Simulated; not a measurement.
# Li2Lu, PBE: a self-consistent calculation at fixed positions

Program: an electronic-structure code (development build), plane waves with its own PAW datasets. The cell is a known structure type with other elements put in, at an estimated volume. It was generated, and needn't be a real material.

## Input

Lengths are in Å, energies in eV and positions fractional. Keys for the starting density, mixing and convergence are left out.

```yaml
crystal:
  lattice:
    - [0.0, 3.086606, 3.086606]
    - [3.086606, 0.0, 3.086606]
    - [3.086606, 3.086606, 0.0]
  atoms:
    - { symbol: Li, position: [0.25, 0.25, 0.25] }
    - { symbol: Li, position: [0.75, 0.75, 0.75] }
    - { symbol: Lu, position: [0.0, 0.0, 0.0] }
kpoints:
  mp_grid: { grid: [5, 5, 5], shift: [0.0, 0.0, 0.0] }
magnetization:
  spin_polarized: false
scf:
  occupations: { method: gaussian, width: 0.0181 }
  lower_state_search: "off"
hamiltonian:
  pseudopotentials: { kind: paw }
  xc: pbe
basis:
  ecutwfc: 420
```

## Result

- Free energy: -15138.5490 eV per cell, -5046.1830 eV per atom (its zero depends on the PAW datasets)
- Energy extrapolated to zero smearing: -15138.5480 eV per cell
- Valence electrons: 31
- k-points at the start of the run: 10
- Spin: not polarised

Electrons near each atom are the smooth valence density's integral over a sphere (radii in Å: Li 1.40, Lu 1.40). The spheres may overlap, only waves up to 11 Å⁻¹ are summed, and the values aren't ionic charges.

| Atom | Electrons |
|---|---|
| Li 1 | 2.96 |
| Li 2 | 2.96 |
| Lu 3 | 22.93 |

Long-wave Fourier components of the smooth valence density, as its integral over the cell times exp(-iG·r), in electrons:

| h k l | d, Å | Re | Im |
|---|---|---|---|
| 0 0 1 | 3.564 | 18.6 | 0.00 |
| 0 1 0 | 3.564 | 18.6 | 0.00 |
| 1 0 0 | 3.564 | 18.6 | 0.00 |
| 1 1 1 | 3.564 | 18.6 | 0.00 |
| 0 1 1 | 3.087 | 13.7 | 0.00 |
| 1 0 1 | 3.087 | 13.7 | 0.00 |
| 1 1 0 | 3.087 | 13.7 | 0.00 |
| 0 1 -1 | 2.183 | 16.8 | 0.00 |
| 1 0 -1 | 2.183 | 16.8 | 0.00 |
| 1 1 2 | 2.183 | 16.8 | 0.00 |
| 1 2 1 | 2.183 | 16.8 | 0.00 |
| 1 -1 0 | 2.183 | 16.8 | 0.00 |
| 2 1 1 | 2.183 | 16.8 | 0.00 |
| 0 1 2 | 1.861 | 11.6 | 0.00 |

This state isn't known to be the ground state.
